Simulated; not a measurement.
# INaCl2, a composed functional: a self-consistent calculation at fixed positions

Program: an electronic-structure code (development build), plane waves with its own PAW datasets. The cell is a known structure type with other elements put in, then strained and with its atoms displaced. It was generated, and needn't be a real material.

## Input

Lengths are in Å, energies in eV and positions fractional. Keys for the starting density, mixing and convergence are left out.

```yaml
crystal:
  lattice:
    - [5.123241, 0.009113, -0.047867]
    - [1.704439, 4.784851, -0.076748]
    - [1.65423, 1.133216, 4.50793]
  atoms:
    - { symbol: I, position: [0.469891, 0.515004, 0.51982] }
    - { symbol: Na, position: [0.020237, 0.987499, 0.006881] }
    - { symbol: Cl, position: [0.278441, 0.286675, 0.292902] }
    - { symbol: Cl, position: [0.693836, 0.707854, 0.73536] }
kpoints:
  mp_grid: { grid: [2, 2, 2], shift: [0, 0, 0] }
magnetization:
  spin_polarized: false
scf:
  occupations: { method: fermi_dirac }
hamiltonian:
  pseudopotentials: { kind: paw }
  xc:
    exchange: hjs_pbesol
    correlation: pbesol
    exx: { coeff: 0.305, omega: 0.281 }
basis:
  ecutwfc: 420
```

## Result

The hybrid ran on the mesh above. Its free energy and density were then corrected to a 4×4×4 mesh, by adding the change that a PBEsol run showed between the two meshes.

- Free energy: -11083.8591 eV per cell, -2770.9648 eV per atom (its zero depends on the PAW datasets)
- Valence electrons: 40
- k-points at the start of the run: 8
- Spin: not polarised

Electrons near each atom are the smooth valence density's integral over a sphere (radii in Å: I 1.40, Na 1.40, Cl 1.28). The spheres may overlap, only waves up to 11 Å⁻¹ are summed, and the values aren't ionic charges.

| Atom | Electrons |
|---|---|
| I 1 | 15.14 |
| Na 2 | 8.05 |
| Cl 3 | 6.26 |
| Cl 4 | 6.27 |

Long-wave Fourier components of the smooth valence density, as its integral over the cell times exp(-iG·r), in electrons:

| h k l | d, Å | Re | Im |
|---|---|---|---|
| 1 0 0 | 4.673 | -8.41 | -3.73 |
| 0 1 0 | 4.654 | -8.35 | 1.78 |
| 0 0 1 | 4.537 | -7.45 | 1.46 |
| 1 1 0 | 3.837 | 11.1 | -0.06 |
| 1 0 1 | 3.752 | 10.6 | -0.44 |
| 1 1 1 | 3.742 | 0.84 | -0.21 |
| 0 1 1 | 3.702 | 10.4 | -1.70 |
| 1 -1 0 | 2.936 | 22.5 | 1.84 |
| 0 1 -1 | 2.929 | 22.9 | 1.80 |
| 1 0 -1 | 2.915 | 22.2 | 3.59 |
| 2 1 1 | 2.489 | 17.4 | 0.36 |
| 1 1 -1 | 2.487 | -3.55 | -2.15 |
| 1 -1 1 | 2.477 | -3.20 | -2.79 |
| 1 2 1 | 2.469 | 17.6 | -1.04 |

This state isn't known to be the ground state.
